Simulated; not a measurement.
# Co8C4, PBE: a self-consistent calculation at fixed positions

Program: an electronic-structure code (development build), plane waves with its own PAW datasets. The cell is a slab in vacuum. It was generated, and needn't be a real material.

## Input

Lengths are in Å, energies in eV and positions fractional. Keys for the starting density, mixing and convergence are left out.

```yaml
crystal:
  lattice:
    - [4.379563, 0.0, 0.0]
    - [-0.004958, -5.28325, 0.0]
    - [0.0, 0.0, 15.384158]
  atoms:
    - { symbol: Co, position: [0.233656, 0.377307, 0.019721] }
    - { symbol: Co, position: [0.311153, 0.712913, 0.183507] }
    - { symbol: Co, position: [0.752719, 0.439608, 0.127263] }
    - { symbol: Co, position: [0.758652, 0.713025, 0.300919] }
    - { symbol: Co, position: [0.694706, 0.94209, 0.133103] }
    - { symbol: Co, position: [0.705917, 0.188703, 0.300756] }
    - { symbol: Co, position: [0.26242, 0.870694, 0.014634] }
    - { symbol: Co, position: [0.216903, 0.198308, 0.194944] }
    - { symbol: C, position: [0.978119, 0.124875, 0.083037] }
    - { symbol: C, position: [0.948324, 0.458713, 0.245337] }
    - { symbol: C, position: [0.473637, 0.634317, 0.080244] }
    - { symbol: C, position: [0.509186, 0.918516, 0.255612] }
kpoints:
  mp_grid: { grid: [4, 4, 1], shift: [0.5, 0.0, 0.0] }
magnetization:
  spin_polarized: false
scf:
  occupations: { method: fermi_dirac }
  lower_state_search: "off"
hamiltonian:
  pseudopotentials: { kind: paw }
  xc: pbe
basis:
  ecutwfc: 420
```

## Result

- Free energy: -42000.8300 eV per cell, -3500.0692 eV per atom (its zero depends on the PAW datasets)
- Energy extrapolated to zero smearing: -42000.4770 eV per cell
- Valence electrons: 152
- k-points at the start of the run: 8
- Spin: not polarised

Electrons near each atom are the smooth valence density's integral over a sphere (radii in Å: Co 1.39, C 1.06). The spheres may overlap, only waves up to 11 Å⁻¹ are summed, and the values aren't ionic charges.

| Atom | Electrons |
|---|---|
| Co 1 | 16.61 |
| Co 2 | 17.57 |
| Co 3 | 17.31 |
| Co 4 | 17.33 |
| Co 5 | 17.42 |
| Co 6 | 16.88 |
| Co 7 | 16.64 |
| Co 8 | 16.85 |
| C 9 | 3.86 |
| C 10 | 3.85 |
| C 11 | 4.21 |
| C 12 | 4.29 |

Long-wave Fourier components of the smooth valence density, as its integral over the cell times exp(-iG·r), in electrons:

| h k l | d, Å | Re | Im |
|---|---|---|---|
| 0 0 1 | 15.384 | 65.0 | -103 |
| 0 0 2 | 7.692 | -23.3 | -48.4 |
| 0 1 0 | 5.283 | 3.03 | 2.24 |
| 0 0 3 | 5.128 | 2.93 | 0.94 |
| 0 1 1 | 4.997 | -0.18 | -2.17 |
| 0 1 -1 | 4.997 | -2.41 | 4.38 |
| 1 0 0 | 4.380 | -10.2 | 1.17 |
| 0 1 2 | 4.355 | -3.62 | 1.89 |
| 0 1 -2 | 4.355 | -4.43 | -1.49 |
| 1 0 1 | 4.212 | 16.8 | -19.6 |
| 1 0 -1 | 4.212 | -22.4 | -36.9 |
| 0 0 4 | 3.846 | 10.2 | -12.7 |
| 1 0 2 | 3.806 | -8.91 | -28.5 |
| 1 0 -2 | 3.806 | 18.1 | -36.8 |

This state isn't known to be the ground state.
